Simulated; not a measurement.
# FeS3Ce, PBE: a self-consistent calculation at fixed positions

Program: an electronic-structure code (development build), plane waves with its own PAW datasets. The cell is a known structure type with other elements put in, then strained and with its atoms displaced. It was generated, and needn't be a real material.

## Input

Lengths are in Å, energies in eV and positions fractional. Keys for the starting density, mixing and convergence are left out.

```yaml
crystal:
  lattice:
    - [4.451297, -0.034092, -0.025073]
    - [-0.034092, 4.703446, -0.12414]
    - [-0.025073, -0.12414, 4.581234]
  atoms:
    - { symbol: Fe, position: [0.459764, 0.538375, 0.518438], spin: 4, spin_axis: [1.0, 0.0, 0.0] }
    - { symbol: S, position: [0.509506, 0.478523, 0.030337] }
    - { symbol: S, position: [0.030514, 0.486064, 0.55173] }
    - { symbol: S, position: [0.464709, 0.034964, 0.497428] }
    - { symbol: Ce, position: [0.02246, 0.017098, 0.056061], spin: 1, spin_axis: [-0.5, 0.86602, 0.0] }
kpoints:
  mp_grid: { grid: [4, 4, 4], shift: [0.5, 0.0, 0.5] }
magnetization:
  noncollinear: true
  spin_orbit: false
scf:
  occupations: { method: fermi_dirac, width: 0.0208 }
hamiltonian:
  pseudopotentials: { kind: paw }
  xc: pbe
basis:
  ecutwfc: 420
```

## Result

- Free energy: -13766.3431 eV per cell, -2753.2686 eV per atom (its zero depends on the PAW datasets)
- Energy extrapolated to zero smearing: -13766.3375 eV per cell
- Valence electrons: 46
- k-points at the start of the run: 32
- Spin: spinor wavefunctions
- Total spin moment of the cell: about (0.5, -0.1, 0.0) μB

Electrons near each atom are the smooth valence density's integral over a sphere (radii in Å: Fe 1.40, S 1.32, Ce 1.40). The spheres may overlap, only waves up to 11 Å⁻¹ are summed, and the values aren't ionic charges. The spin moments are the program's own, under a smooth weight round each atom that overlaps its neighbours', so an atom can show some of a neighbour's spin and they needn't add up to the total.

| Atom | Electrons | Spin moment (x, y, z), μB |
|---|---|---|
| Fe 1 | 16.36 | 1.14, -0.11, 0.00 |
| S 2 | 5.39 | 0.03, 0.00, 0.00 |
| S 3 | 5.67 | 0.13, -0.01, 0.00 |
| S 4 | 5.41 | 0.03, 0.00, 0.00 |
| Ce 5 | 9.19 | -0.77, 0.07, 0.00 |

Long-wave Fourier components of the smooth valence density, as its integral over the cell times exp(-iG·r), in electrons:

| h k l | d, Å | Re | Im |
|---|---|---|---|
| 0 1 0 | 4.698 | -10.0 | 0.49 |
| 0 0 1 | 4.576 | -10.6 | -0.59 |
| 1 0 0 | 4.451 | -9.93 | -5.93 |
| 0 1 -1 | 3.369 | 14.1 | 0.78 |
| 1 -1 0 | 3.256 | 13.0 | 4.47 |
| 1 0 -1 | 3.209 | 13.0 | 5.18 |
| 1 1 0 | 3.207 | 13.8 | -0.62 |
| 0 1 1 | 3.194 | 12.6 | -6.38 |
| 1 0 1 | 3.172 | 13.5 | 2.15 |
| 1 -1 1 | 2.690 | -0.82 | -6.53 |
| 1 1 -1 | 2.683 | -0.62 | -0.04 |
| 1 -1 -1 | 2.618 | 0.63 | -4.06 |
| 1 1 1 | 2.572 | -2.00 | -1.90 |
| 0 2 0 | 2.349 | 15.5 | -5.07 |

This state isn't known to be the ground state. An open f shell has many self-consistent states, and a run often ends in a higher one.
